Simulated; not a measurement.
# Cs2PdC2, PBE with spin-orbit coupling: a self-consistent calculation at fixed positions

Program: an electronic-structure code (development build), plane waves with its own PAW datasets. The cell is strained, with displaced atoms. It was generated, and needn't be a real material.

## Input

Lengths are in Å, energies in eV and positions fractional. Keys for the starting density, mixing and convergence are left out.

```yaml
crystal:
  lattice:
    - [2.794225, 4.768036, 0.023267]
    - [-2.795903, 4.769005, 0.013686]
    - [0.009026, 0.020098, 5.193715]
  atoms:
    - { symbol: Cs, position: [0.340953, 0.326198, 0.234577] }
    - { symbol: Cs, position: [0.658239, 0.649118, 0.713519] }
    - { symbol: Pd, position: [0.987192, 0.980653, 0.032573], spin: 1, spin_axis: [0.00174, 0.00387, 0.99999] }
    - { symbol: C, position: [0.995742, 0.985804, 0.41141] }
    - { symbol: C, position: [0.992089, 0.995686, 0.640505] }
kpoints:
  mp_grid: { grid: [4, 4, 4], shift: [0.0, 0.5, 0.5] }
magnetization:
  noncollinear: true
  spin_orbit: true
scf:
  occupations: { method: fermi_dirac }
hamiltonian:
  pseudopotentials: { kind: paw_fr }
  xc: pbe
basis:
  ecutwfc: 420
```

## Result

- Free energy: -18826.3382 eV per cell, -3765.2676 eV per atom (its zero depends on the PAW datasets)
- Energy extrapolated to zero smearing: -18826.3381 eV per cell
- Valence electrons: 44
- k-points at the start of the run: 64
- Spin: spinor wavefunctions, with every site's spin moment under 0.01 μB

Electrons near each atom are the smooth valence density's integral over a sphere (radii in Å: Cs 1.40, Pd 1.40, C 1.06). The spheres may overlap, only waves up to 11 Å⁻¹ are summed, and the values aren't ionic charges.

| Atom | Electrons |
|---|---|
| Cs 1 | 6.71 |
| Cs 2 | 6.70 |
| Pd 3 | 17.59 |
| C 4 | 4.50 |
| C 5 | 4.46 |

Long-wave Fourier components of the smooth valence density, as its integral over the cell times exp(-iG·r), in electrons:

| h k l | d, Å | Re | Im |
|---|---|---|---|
| 0 0 1 | 5.194 | 9.34 | -2.45 |
| 0 1 0 | 4.823 | 15.9 | 1.79 |
| 1 0 0 | 4.822 | 15.8 | 1.47 |
| 1 1 0 | 4.768 | 16.8 | 3.29 |
| 1 0 1 | 3.546 | 2.44 | -2.16 |
| 0 1 1 | 3.536 | 2.67 | -2.21 |
| 0 1 -1 | 3.533 | 15.3 | 2.65 |
| 1 1 1 | 3.526 | 16.2 | 2.04 |
| 1 0 -1 | 3.522 | 15.4 | 1.74 |
| 1 1 -1 | 3.499 | 0.98 | 4.63 |
| 1 -1 0 | 2.795 | 20.3 | -0.91 |
| 1 2 0 | 2.764 | 19.3 | 4.86 |
| 2 1 0 | 2.763 | 19.4 | 3.99 |
| 0 0 2 | 2.597 | 6.05 | -5.62 |

This state isn't known to be the ground state.
